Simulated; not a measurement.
# Ca2F4NaCl, a composed functional: a self-consistent calculation at fixed positions

Program: an electronic-structure code (development build), plane waves with its own PAW datasets. The cell is a stack of two films. It was generated, and needn't be a real material.

## Input

Lengths are in Å, energies in eV and positions fractional. Keys for the starting density, mixing and convergence are left out.

```yaml
crystal:
  lattice:
    - [3.869697, 0.000662, 0.001504]
    - [1.934275, -3.349334, 0.00517]
    - [0.003828, -0.01299, 9.849578]
  atoms:
    - { symbol: Ca, position: [0.963369, 0.833402, 0.153579] }
    - { symbol: Ca, position: [0.31218, 0.146506, 0.451405] }
    - { symbol: F, position: [0.29217, 0.14961, 0.22686] }
    - { symbol: F, position: [0.617922, 0.489641, 0.519728] }
    - { symbol: F, position: [0.631746, 0.473909, 0.073989] }
    - { symbol: F, position: [0.955165, 0.824846, 0.375943] }
    - { symbol: Na, position: [0.143085, 0.559472, 0.864392] }
    - { symbol: Cl, position: [0.480855, 0.891796, 0.690305] }
kpoints:
  mp_grid: { grid: [5, 5, 2], shift: [0.0, 0.0, 0.0] }
magnetization:
  spin_polarized: false
scf:
  occupations: { method: fermi_dirac }
  lower_state_search: "off"
hamiltonian:
  pseudopotentials: { kind: paw }
  xc: { exchange: r2scan, correlation: pbesol }
basis:
  ecutwfc: 500
```

## Result

- Free energy: -9486.9275 eV per cell, -1185.8659 eV per atom (its zero depends on the PAW datasets)
- Energy extrapolated to zero smearing: -9486.9275 eV per cell
- Valence electrons: 64
- k-points at the start of the run: 26
- Spin: not polarised

Electrons near each atom are the smooth valence density's integral over a sphere (radii in Å: Ca 1.40, F 0.96, Na 1.40, Cl 1.28). The spheres may overlap, only waves up to 11 Å⁻¹ are summed, and the values aren't ionic charges.

| Atom | Electrons |
|---|---|
| Ca 1 | 8.54 |
| Ca 2 | 8.62 |
| F 3 | 6.80 |
| F 4 | 6.80 |
| F 5 | 6.76 |
| F 6 | 6.80 |
| Na 7 | 8.20 |
| Cl 8 | 6.32 |

Long-wave Fourier components of the smooth valence density, as its integral over the cell times exp(-iG·r), in electrons:

| h k l | d, Å | Re | Im |
|---|---|---|---|
| 0 0 1 | 9.850 | -5.13 | -11.5 |
| 0 0 2 | 4.925 | 2.32 | -1.04 |
| 1 0 0 | 3.351 | -0.43 | -5.95 |
| 1 1 0 | 3.350 | -4.24 | 4.32 |
| 0 1 0 | 3.350 | -1.99 | 4.58 |
| 0 0 3 | 3.283 | -14.6 | -7.02 |
| 0 1 1 | 3.174 | -10.4 | -5.37 |
| 1 1 1 | 3.174 | 6.72 | 5.35 |
| 1 0 -1 | 3.173 | 5.13 | 6.23 |
| 1 0 1 | 3.172 | 7.07 | -4.99 |
| 1 1 -1 | 3.170 | 1.46 | 6.60 |
| 0 1 -1 | 3.169 | -5.07 | 12.2 |
| 0 1 2 | 2.773 | -11.8 | -4.77 |
| 1 1 2 | 2.773 | -2.75 | -12.1 |

This state isn't known to be the ground state.
